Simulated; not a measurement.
# Ir2Bi4, a composed functional: a self-consistent calculation at fixed positions

Program: an electronic-structure code (development build), plane waves with its own PAW datasets. The cell is a known structure type with other elements put in, at an estimated volume. It was generated, and needn't be a real material.

## Input

Lengths are in Å, energies in eV and positions fractional. Keys for the starting density, mixing and convergence are left out.

```yaml
crystal:
  lattice:
    - [-3.8450063, 3.8450063, 3.31762016]
    - [3.8450063, -3.8450063, 3.31762016]
    - [3.8450063, 3.8450063, -3.31762016]
  atoms:
    - { symbol: Ir, position: [0.25, 0.25, 0.0] }
    - { symbol: Ir, position: [0.75, 0.75, 0.0] }
    - { symbol: Bi, position: [0.6667, 0.1667, 0.8334] }
    - { symbol: Bi, position: [0.1667, 0.3333, 0.5] }
    - { symbol: Bi, position: [0.3333, 0.8333, 0.1666] }
    - { symbol: Bi, position: [0.8333, 0.6667, 0.5] }
kpoints:
  mp_grid: { grid: [4, 4, 4], shift: [0.0, 0.0, 0.0] }
magnetization:
  spin_polarized: false
scf:
  occupations: { method: fermi_dirac, width: 0.0159 }
  lower_state_search: "off"
hamiltonian:
  pseudopotentials: { kind: paw }
  xc: { exchange: { b88: 0.27, rpw86: 0.73 }, correlation: pbesol }
basis:
  ecutwfc: 420
```

## Result

- Free energy: -73982.1203 eV per cell, -12330.3534 eV per atom (its zero depends on the PAW datasets)
- Energy extrapolated to zero smearing: -73982.1164 eV per cell
- Valence electrons: 94
- k-points at the start of the run: 13
- Spin: not polarised

Electrons near each atom are the smooth valence density's integral over a sphere (radii in Å: Ir 1.40, Bi 1.40). The spheres may overlap, only waves up to 11 Å⁻¹ are summed, and the values aren't ionic charges.

| Atom | Electrons |
|---|---|
| Ir 1 | 15.49 |
| Ir 2 | 15.49 |
| Bi 3 | 12.62 |
| Bi 4 | 12.62 |
| Bi 5 | 12.62 |
| Bi 6 | 12.62 |

Long-wave Fourier components of the smooth valence density, as its integral over the cell times exp(-iG·r), in electrons:

| h k l | d, Å | Re | Im |
|---|---|---|---|
| 1 -1 0 | 5.438 | 16.8 | 0.00 |
| 0 0 1 | 5.438 | 16.8 | 0.00 |
| 1 -1 1 | 3.845 | 4.68 | 0.00 |
| 1 -1 -1 | 3.845 | 4.68 | 0.00 |
| 1 1 -1 | 3.318 | 12.8 | 0.00 |
| 0 1 1 | 3.053 | 24.0 | 0.00 |
| 1 0 1 | 3.053 | -24.0 | 0.00 |
| 1 0 -2 | 3.053 | 24.0 | 0.00 |
| 1 -2 0 | 3.053 | -24.0 | 0.00 |
| 1 -2 1 | 3.053 | 24.0 | 0.00 |
| 2 -1 0 | 3.053 | 24.0 | 0.00 |
| 2 -1 -1 | 3.053 | -24.0 | 0.00 |
| 0 1 -2 | 3.053 | -24.0 | 0.00 |
| 0 2 -1 | 2.832 | -26.1 | 0.00 |

This state isn't known to be the ground state.
